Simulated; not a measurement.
# Mn2Sn4, a composed functional: a self-consistent calculation at fixed positions

Program: an electronic-structure code (development build), plane waves with its own PAW datasets. The cell is strained, with displaced atoms. It was generated, and needn't be a real material.

## Input

Lengths are in Å, energies in eV and positions fractional. Keys for the starting density, mixing and convergence are left out.

```yaml
crystal:
  lattice:
    - [-3.206168, 3.36676, 2.583201]
    - [3.289547, -3.414009, 2.742895]
    - [3.242067, 3.449909, -2.640964]
  atoms:
    - { symbol: Mn, position: [0.221654, 0.251169, 0.025115], spin: 4.5 }
    - { symbol: Mn, position: [0.684952, 0.736439, 0.950282], spin: 4.5 }
    - { symbol: Sn, position: [0.627675, 0.143867, 0.814297] }
    - { symbol: Sn, position: [0.177685, 0.334008, 0.555063] }
    - { symbol: Sn, position: [0.391435, 0.883707, 0.219709] }
    - { symbol: Sn, position: [0.842248, 0.639283, 0.522874] }
kpoints:
  mp_grid: { grid: [4, 4, 4], shift: [0, 0, 0] }
magnetization:
  spin_polarized: true
scf:
  occupations: { method: fermi_dirac }
hamiltonian:
  pseudopotentials: { kind: paw }
  xc: { exchange: pbe, correlation: pbe, exx: { coeff: 0.21 } }
basis:
  ecutwfc: 420
```

## Result

- Free energy: -31902.9694 eV per cell, -5317.1616 eV per atom (its zero depends on the PAW datasets)
- Energy extrapolated to zero smearing: -31902.9567 eV per cell
- Valence electrons: 86
- k-points at the start of the run: 36
- Spin: collinear
- Total spin moment of the cell: about 7.0 μB

Electrons near each atom are the smooth valence density's integral over a sphere (radii in Å: Mn 1.40, Sn 1.40). The spheres may overlap, only waves up to 11 Å⁻¹ are summed, and the values aren't ionic charges. The spin moments are the program's own, from other spheres that don't overlap.

| Atom | Electrons | Spin moment, μB |
|---|---|---|
| Mn 1 | 14.31 | 3.85 |
| Mn 2 | 14.58 | 3.53 |
| Sn 3 | 12.37 | -0.07 |
| Sn 4 | 12.44 | -0.05 |
| Sn 5 | 12.34 | -0.06 |
| Sn 6 | 12.30 | -0.05 |

Long-wave Fourier components of the smooth valence density, as its integral over the cell times exp(-iG·r), in electrons:

| h k l | d, Å | Re | Im |
|---|---|---|---|
| 0 0 1 | 4.741 | 9.95 | 6.52 |
| 1 -1 0 | 4.689 | 12.0 | 4.46 |
| 0 1 -1 | 4.232 | 3.90 | 2.91 |
| 0 1 0 | 4.191 | 1.12 | -2.23 |
| 1 0 0 | 4.160 | -7.66 | -0.50 |
| 1 0 -1 | 4.064 | -0.01 | -1.04 |
| 1 -1 1 | 3.408 | 7.51 | 10.9 |
| 1 -1 -1 | 3.264 | 9.06 | 2.33 |
| 1 1 -1 | 2.662 | 9.55 | -1.55 |
| 1 -2 1 | 2.653 | 25.7 | -5.20 |
| 0 1 -2 | 2.638 | -11.0 | -5.80 |
| 1 0 1 | 2.635 | -23.9 | 1.43 |
| 0 1 1 | 2.608 | 16.5 | -4.58 |
| 1 -2 0 | 2.608 | -22.2 | 2.28 |

This state isn't known to be the ground state.
